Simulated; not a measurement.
# N2Ni2Br5, r2SCAN: a self-consistent calculation at fixed positions

Program: an electronic-structure code (development build), plane waves with its own PAW datasets. The cell is a crystal's, with a point defect. It was generated, and needn't be a real material.

## Input

Lengths are in Å, energies in eV and positions fractional. Keys for the starting density, mixing and convergence are left out.

```yaml
crystal:
  lattice:
    - [6.758015, 0.019082, -0.013619]
    - [-3.362482, 5.969839, 0.009839]
    - [-0.011367, 0.002919, 5.784791]
  atoms:
    - { symbol: "N", position: [0.348965, 0.676689, 0.792582] }
    - { symbol: "N", position: [0.669568, 0.40031, 0.212649] }
    - { symbol: Ni, position: [0.98347, 0.994956, 0.018527] }
    - { symbol: Ni, position: [0.962371, 0.006905, 0.488865] }
    - { symbol: Br, position: [0.180256, 0.31618, 0.219223] }
    - { symbol: Br, position: [0.838635, 0.131938, 0.76339] }
    - { symbol: Br, position: [0.697221, 0.869485, 0.257452] }
    - { symbol: Br, position: [0.881835, 0.722164, 0.739564] }
    - { symbol: Br, position: [0.287517, 0.118417, 0.775596] }
kpoints:
  mp_grid: { grid: [3, 3, 3], shift: [0.0, 0.5, 0.5] }
magnetization:
  spin_polarized: false
scf:
  occupations: { method: fermi_dirac }
  lower_state_search: "off"
hamiltonian:
  pseudopotentials: { kind: paw }
  xc: r2scan
basis:
  ecutwfc: 500
```

## Result

- Free energy: -26409.1130 eV per cell, -2934.3459 eV per atom (its zero depends on the PAW datasets)
- Energy extrapolated to zero smearing: -26408.8170 eV per cell
- Valence electrons: 81
- k-points at the start of the run: 14
- Spin: not polarised

Electrons near each atom are the smooth valence density's integral over a sphere (radii in Å: N 1.02, Ni 1.38, Br 1.40). The spheres may overlap, only waves up to 11 Å⁻¹ are summed, and the values aren't ionic charges.

| Atom | Electrons |
|---|---|
| N 1 | 4.06 |
| N 2 | 4.07 |
| Ni 3 | 18.29 |
| Ni 4 | 18.26 |
| Br 5 | 6.08 |
| Br 6 | 6.32 |
| Br 7 | 6.41 |
| Br 8 | 6.15 |
| Br 9 | 6.08 |

Long-wave Fourier components of the smooth valence density, as its integral over the cell times exp(-iG·r), in electrons:

| h k l | d, Å | Re | Im |
|---|---|---|---|
| 0 1 0 | 5.979 | 35.6 | -2.24 |
| 1 0 0 | 5.898 | 33.8 | 9.10 |
| 1 -1 0 | 5.869 | 39.8 | 10.1 |
| 0 0 1 | 5.785 | 3.92 | 2.43 |
| 0 1 1 | 4.160 | -5.62 | 2.29 |
| 0 1 -1 | 4.155 | 3.75 | -3.07 |
| 1 0 -1 | 4.136 | -5.37 | -4.41 |
| 1 -1 -1 | 4.128 | -2.90 | 2.96 |
| 1 0 1 | 4.124 | 4.23 | -2.66 |
| 1 -1 1 | 4.112 | 3.69 | -8.32 |
| 1 1 0 | 3.442 | 26.1 | 4.78 |
| 1 -2 0 | 3.425 | 30.8 | 9.04 |
| 2 -1 0 | 3.379 | 29.7 | 9.39 |
| 0 2 0 | 2.990 | 21.4 | -1.52 |

This state isn't known to be the ground state.
